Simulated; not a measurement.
# Hg4Pd2, LDA: a self-consistent calculation at fixed positions

Program: an electronic-structure code (development build), plane waves with its own PAW datasets. The cell is a known structure type with other elements put in, at an estimated volume. It was generated, and needn't be a real material.

## Input

Lengths are in Å, energies in eV and positions fractional. Keys for the starting density, mixing and convergence are left out.

```yaml
crystal:
  lattice:
    - [5.78421211, 0.0, 0.0]
    - [0.0, 6.50919512, 0.0]
    - [0.0, 0.0, 3.12691786]
  atoms:
    - { symbol: Hg, position: [0.18, 0.36, 0.0] }
    - { symbol: Hg, position: [0.82, 0.64, 0.0] }
    - { symbol: Hg, position: [0.68, 0.14, 0.5] }
    - { symbol: Hg, position: [0.32, 0.86, 0.5] }
    - { symbol: Pd, position: [0.0, 0.0, 0.0], spin: 1, spin_axis: [0.76495, -0.31461, 0.56203] }
    - { symbol: Pd, position: [0.5, 0.5, 0.5], spin: 1, spin_axis: [0.34667, 0.93792, 0.01145] }
kpoints:
  mp_grid: { grid: [3, 3, 6], shift: [0.5, 0.0, 0.5] }
magnetization:
  noncollinear: true
  spin_orbit: false
scf:
  occupations: { method: fermi_dirac }
hamiltonian:
  pseudopotentials: { kind: paw }
  xc: lda
basis:
  ecutwfc: 420
```

## Result

- Free energy: -67778.1849 eV per cell, -11296.3641 eV per atom (its zero depends on the PAW datasets)
- Energy extrapolated to zero smearing: -67778.1414 eV per cell
- Valence electrons: 116
- k-points at the start of the run: 12
- Spin: spinor wavefunctions, with every site's spin moment under 0.01 μB

Electrons near each atom are the smooth valence density's integral over a sphere (radii in Å: Hg 1.40, Pd 1.40). The spheres may overlap, only waves up to 11 Å⁻¹ are summed, and the values aren't ionic charges.

| Atom | Electrons |
|---|---|
| Hg 1 | 18.75 |
| Hg 2 | 18.75 |
| Hg 3 | 18.75 |
| Hg 4 | 18.75 |
| Pd 5 | 17.58 |
| Pd 6 | 17.58 |

Long-wave Fourier components of the smooth valence density, as its integral over the cell times exp(-iG·r), in electrons:

| h k l | d, Å | Re | Im |
|---|---|---|---|
| 1 1 0 | 4.324 | 11.9 | 0.00 |
| 1 -1 0 | 4.324 | 11.9 | 0.00 |
| 0 2 0 | 3.255 | 14.8 | 0.00 |
| 2 0 0 | 2.892 | -8.24 | 0.00 |
| 1 2 0 | 2.836 | 42.2 | 0.00 |
| 1 -2 0 | 2.836 | -42.2 | 0.00 |
| 0 1 1 | 2.819 | -8.02 | 0.00 |
| 0 1 -1 | 2.819 | -8.02 | 0.00 |
| 1 0 1 | 2.751 | 41.3 | 0.00 |
| 1 0 -1 | 2.751 | 41.3 | 0.00 |
| 2 1 0 | 2.643 | -26.3 | 0.00 |
| 2 -1 0 | 2.643 | 26.3 | 0.00 |
| 1 1 1 | 2.534 | -29.6 | 0.00 |
| 1 1 -1 | 2.534 | -29.6 | 0.00 |

This state isn't known to be the ground state.
